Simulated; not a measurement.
# Ca16O15C, PBE: a self-consistent calculation at fixed positions

Program: an electronic-structure code (development build), plane waves with its own PAW datasets. The cell is a crystal's, with a point defect. It was generated, and needn't be a real material.

## Input

Lengths are in Å, energies in eV and positions fractional. Keys for the starting density, mixing and convergence are left out.

```yaml
crystal:
  lattice:
    - [-4.82890262, 4.82890262, 4.82890262]
    - [4.82890262, -4.82890262, 4.82890262]
    - [4.82890262, 4.82890262, -4.82890262]
  atoms:
    - { symbol: Ca, position: [0.001527745, 0.001527745, 0.0] }
    - { symbol: Ca, position: [0.001527745, 0.25, 0.751527745] }
    - { symbol: Ca, position: [0.0, 0.5, 0.5] }
    - { symbol: Ca, position: [0.0, 0.75, 0.25] }
    - { symbol: Ca, position: [0.25, 0.001527745, 0.751527745] }
    - { symbol: Ca, position: [0.25, 0.25, 0.5] }
    - { symbol: Ca, position: [0.25, 0.498472255, 0.248472255] }
    - { symbol: Ca, position: [0.25, 0.75, 0.0] }
    - { symbol: Ca, position: [0.5, 0.0, 0.5] }
    - { symbol: Ca, position: [0.498472255, 0.25, 0.248472255] }
    - { symbol: Ca, position: [0.498472255, 0.498472255, 0.0] }
    - { symbol: Ca, position: [0.5, 0.75, 0.75] }
    - { symbol: Ca, position: [0.75, 0.0, 0.25] }
    - { symbol: Ca, position: [0.75, 0.25, 0.0] }
    - { symbol: Ca, position: [0.75, 0.5, 0.75] }
    - { symbol: Ca, position: [0.75, 0.75, 0.5] }
    - { symbol: O, position: [0.5, 0.5, 0.5] }
    - { symbol: O, position: [0.5, 0.75, 0.25] }
    - { symbol: O, position: [0.5, 0.0, 0.0] }
    - { symbol: O, position: [0.5, 0.25, 0.75] }
    - { symbol: O, position: [0.75, 0.5, 0.25] }
    - { symbol: O, position: [0.75, 0.75, 0.0] }
    - { symbol: O, position: [0.75, 0.0, 0.75] }
    - { symbol: O, position: [0.75, 0.25, 0.5] }
    - { symbol: O, position: [0.0, 0.5, 0.0] }
    - { symbol: O, position: [0.0, 0.75, 0.75] }
    - { symbol: O, position: [0.0, 0.0, 0.5] }
    - { symbol: O, position: [0.0, 0.25, 0.25] }
    - { symbol: O, position: [0.25, 0.5, 0.75] }
    - { symbol: O, position: [0.25, 0.75, 0.5] }
    - { symbol: O, position: [0.25, 0.0, 0.25] }
    - { symbol: C, position: [0.25, 0.25, 0.0], spin: 2.0 }
kpoints:
  mp_grid: { grid: [3, 3, 3], shift: [0.5, 0.5, 0.5] }
magnetization:
  spin_polarized: true
scf:
  occupations: { method: fermi_dirac }
hamiltonian:
  pseudopotentials: { kind: paw }
  xc: pbe
basis:
  ecutwfc: 420
```

## Result

- Free energy: -37880.1056 eV per cell, -1183.7533 eV per atom (its zero depends on the PAW datasets)
- Energy extrapolated to zero smearing: -37880.0444 eV per cell
- Valence electrons: 254
- k-points at the start of the run: 14 (the crystal's symmetry wasn't imposed)
- Spin: collinear

Electrons near each atom are the smooth valence density's integral over a sphere (radii in Å: Ca 1.40, O 0.95, C 1.06). The spheres may overlap, only waves up to 11 Å⁻¹ are summed, and the values aren't ionic charges. The spin moments are the program's own, from other spheres that don't overlap.

| Atom | Electrons | Spin moment, μB |
|---|---|---|
| Ca 1 | 8.69 | 0.03 |
| Ca 2 | 8.69 | 0.03 |
| Ca 3 | 8.64 | 0.00 |
| Ca 4 | 8.64 | 0.00 |
| Ca 5 | 8.69 | 0.03 |
| Ca 6 | 8.64 | 0.00 |
| Ca 7 | 8.69 | 0.03 |
| Ca 8 | 8.64 | 0.00 |
| Ca 9 | 8.64 | 0.00 |
| Ca 10 | 8.69 | 0.03 |
| Ca 11 | 8.69 | 0.03 |
| Ca 12 | 8.64 | 0.00 |
| Ca 13 | 8.64 | 0.00 |
| Ca 14 | 8.64 | 0.00 |
| Ca 15 | 8.64 | 0.00 |
| Ca 16 | 8.64 | 0.00 |
| O 17 | 5.66 | 0.01 |
| O 18 | 5.66 | 0.01 |
| O 19 | 5.66 | 0.01 |
| O 20 | 5.66 | 0.01 |
| O 21 | 5.66 | 0.01 |
| O 22 | 5.65 | 0.02 |
| O 23 | 5.66 | 0.01 |
| O 24 | 5.65 | 0.02 |
| O 25 | 5.66 | 0.01 |
| O 26 | 5.66 | 0.01 |
| O 27 | 5.66 | 0.01 |
| O 28 | 5.66 | 0.01 |
| O 29 | 5.66 | 0.01 |
| O 30 | 5.65 | 0.02 |
| O 31 | 5.66 | 0.01 |
| C 32 | 3.59 | 1.14 |

Long-wave Fourier components of the smooth valence density, as its integral over the cell times exp(-iG·r), in electrons:

| h k l | d, Å | Re | Im |
|---|---|---|---|
| 0 0 1 | 6.829 | -1.76 | 0.00 |
| 0 1 0 | 6.829 | 0.00 | 1.73 |
| 0 1 -1 | 6.829 | 0.00 | 1.76 |
| 1 0 0 | 6.829 | 0.00 | 1.73 |
| 1 0 -1 | 6.829 | 0.00 | 1.76 |
| 1 -1 0 | 6.829 | -1.73 | 0.00 |
| 1 1 -1 | 4.829 | 2.13 | 0.00 |
| 1 -1 1 | 4.829 | -2.13 | 0.00 |
| 1 -1 -1 | 4.829 | -2.13 | 0.00 |
| 0 1 1 | 3.943 | 0.00 | 1.89 |
| 0 1 -2 | 3.943 | 0.00 | 2.00 |
| 0 2 -1 | 3.943 | 1.89 | 0.00 |
| 1 0 1 | 3.943 | 0.00 | 1.89 |
| 1 0 -2 | 3.943 | 0.00 | 2.00 |

This state isn't known to be the ground state.
